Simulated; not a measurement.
# CdZnC2O6, a composed functional: a self-consistent calculation at fixed positions

Program: an electronic-structure code (development build), plane waves with its own PAW datasets. The cell is a known structure type with other elements put in, at an estimated volume. It was generated, and needn't be a real material.

## Input

Lengths are in Å, energies in eV and positions fractional. Keys for the starting density, mixing and convergence are left out.

```yaml
crystal:
  lattice:
    - [2.355284, 4.079469, 0.0]
    - [-2.355284, 4.079469, 0.0]
    - [0.0, -2.719646, 5.141166]
  atoms:
    - { symbol: Cd, position: [0.0, 0.0, 0.0] }
    - { symbol: Zn, position: [0.5, 0.5, 0.5] }
    - { symbol: C, position: [0.2435, 0.2435, 0.7305] }
    - { symbol: C, position: [0.7565, 0.7565, 0.2695] }
    - { symbol: O, position: [0.7618, 0.7662, 0.8367] }
    - { symbol: O, position: [0.3087, 0.7618, 0.8367] }
    - { symbol: O, position: [0.7662, 0.3087, 0.8367] }
    - { symbol: O, position: [0.2382, 0.2338, 0.1633] }
    - { symbol: O, position: [0.6913, 0.2382, 0.1633] }
    - { symbol: O, position: [0.2338, 0.6913, 0.1633] }
kpoints:
  mp_grid: { grid: [3, 3, 2], shift: [0, 0, 0] }
magnetization:
  spin_polarized: false
scf:
  occupations: { method: fermi_dirac, width: 0.0977 }
hamiltonian:
  pseudopotentials: { kind: paw }
  xc: { exchange: pbesol, correlation: pbesol, exx: { coeff: 0.358 } }
basis:
  ecutwfc: 420
```

## Result

The hybrid ran on the mesh above. Its free energy and density were then corrected to a 5×5×4 mesh, by adding the change that a PBEsol run showed between the two meshes.

- Free energy: -15343.7245 eV per cell, -1534.3724 eV per atom (its zero depends on the PAW datasets)
- Valence electrons: 76
- k-points at the start of the run: 10
- Spin: not polarised

Electrons near each atom are the smooth valence density's integral over a sphere (radii in Å: Cd 1.40, Zn 1.40, C 1.06, O 0.95). The spheres may overlap, only waves up to 11 Å⁻¹ are summed, and the values aren't ionic charges.

| Atom | Electrons |
|---|---|
| Cd 1 | 23.33 |
| Zn 2 | 11.30 |
| C 3 | 2.63 |
| C 4 | 2.63 |
| O 5 | 5.77 |
| O 6 | 5.77 |
| O 7 | 5.77 |
| O 8 | 5.77 |
| O 9 | 5.77 |
| O 10 | 5.77 |

Long-wave Fourier components of the smooth valence density, as its integral over the cell times exp(-iG·r), in electrons:

| h k l | d, Å | Re | Im |
|---|---|---|---|
| 0 0 1 | 5.141 | 22.9 | 0.00 |
| 0 1 0 | 3.944 | 4.20 | 0.00 |
| 1 0 0 | 3.944 | 4.20 | 0.00 |
| 1 1 -1 | 3.944 | 4.20 | 0.00 |
| 0 1 -1 | 3.606 | 27.1 | 0.00 |
| 1 0 -1 | 3.606 | 27.1 | 0.00 |
| 1 1 0 | 3.606 | 27.1 | 0.00 |
| 0 1 1 | 2.802 | 15.4 | 0.00 |
| 1 0 1 | 2.802 | 15.4 | 0.00 |
| 1 1 -2 | 2.802 | 15.5 | 0.00 |
| 0 0 2 | 2.571 | 5.31 | 0.00 |
| 0 1 -2 | 2.461 | 12.1 | 0.00 |
| 1 0 -2 | 2.461 | 12.1 | 0.00 |
| 1 1 1 | 2.461 | 12.1 | 0.00 |

This state isn't known to be the ground state.
